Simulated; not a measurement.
# MgCu4Sb6, r2SCAN: a self-consistent calculation at fixed positions

Program: an electronic-structure code (development build), plane waves with its own PAW datasets. The system is an isolated atom, molecule or cluster in a periodic box.

## Input

Lengths are in Å, energies in eV and positions fractional. Keys for the starting density, mixing and convergence are left out.

```yaml
crystal:
  lattice:
    - [14.648895, 0.0, 0.0]
    - [0.0, 14.648895, 0.0]
    - [0.0, 0.0, 14.648895]
  atoms:
    - { symbol: Mg, position: [0.5, 0.5, 0.5] }
    - { symbol: Cu, position: [0.398943947, 0.398943947, 0.398943947], spin: -0.6 }
    - { symbol: Sb, position: [0.5, 0.5, 0.297887895] }
    - { symbol: Cu, position: [0.601056053, 0.601056053, 0.398943947], spin: -0.6 }
    - { symbol: Sb, position: [0.5, 0.297887895, 0.5] }
    - { symbol: Cu, position: [0.601056053, 0.398943947, 0.601056053], spin: -0.6 }
    - { symbol: Sb, position: [0.702112105, 0.5, 0.5] }
    - { symbol: Sb, position: [0.297887895, 0.5, 0.5] }
    - { symbol: Cu, position: [0.398943947, 0.601056053, 0.601056053], spin: 0.6 }
    - { symbol: Sb, position: [0.5, 0.702112105, 0.5] }
    - { symbol: Sb, position: [0.5, 0.5, 0.702112105] }
kpoints:
  mp_grid: { grid: [1, 1, 1], shift: [0.0, 0.0, 0.0] }
magnetization:
  spin_polarized: true
scf:
  occupations: { method: gaussian, width: 0.0633 }
  lower_state_search: "off"
hamiltonian:
  pseudopotentials: { kind: paw }
  xc: r2scan
basis:
  ecutwfc: 500
```

## Result

- Free energy: -67435.6723 eV per cell, -6130.5157 eV per atom (its zero depends on the PAW datasets)
- Valence electrons: 176
- Spin: collinear
- Total spin moment of the cell: about -4.0 μB

Electrons near each atom are the smooth valence density's integral over a sphere (radii in Å: Mg 1.40, Cu 1.40, Sb 1.40). The spheres may overlap, only waves up to 11 Å⁻¹ are summed, and the values aren't ionic charges. The spin moments are the program's own, from other spheres that don't overlap.

| Atom | Electrons | Spin moment, μB |
|---|---|---|
| Mg 1 | 9.18 | -0.02 |
| Cu 2 | 18.49 | -0.12 |
| Sb 3 | 13.02 | -0.21 |
| Cu 4 | 18.49 | -0.12 |
| Sb 5 | 13.02 | -0.21 |
| Cu 6 | 18.49 | -0.12 |
| Sb 7 | 13.02 | -0.21 |
| Sb 8 | 13.02 | -0.15 |
| Cu 9 | 18.49 | -0.10 |
| Sb 10 | 13.02 | -0.15 |
| Sb 11 | 13.02 | -0.15 |

Long-wave Fourier components of the smooth valence density, as its integral over the cell times exp(-iG·r), in electrons:

| h k l | d, Å | Re | Im |
|---|---|---|---|
| 0 0 1 | 14.649 | -137 | 0.00 |
| 0 1 0 | 14.649 | -137 | 0.00 |
| 1 0 0 | 14.649 | -137 | 0.00 |
| 0 1 1 | 10.358 | 103 | 0.01 |
| 0 1 -1 | 10.358 | 103 | 0.00 |
| 1 0 1 | 10.358 | 103 | 0.00 |
| 1 0 -1 | 10.358 | 103 | -0.01 |
| 1 1 0 | 10.358 | 103 | 0.00 |
| 1 -1 0 | 10.358 | 103 | -0.01 |
| 1 1 1 | 8.457 | -72.1 | 15.1 |
| 1 1 -1 | 8.457 | -72.1 | -15.1 |
| 1 -1 1 | 8.457 | -72.1 | -15.1 |
| 1 -1 -1 | 8.457 | -72.0 | 15.1 |
| 0 0 2 | 7.324 | 62.4 | 0.00 |

This state isn't known to be the ground state.
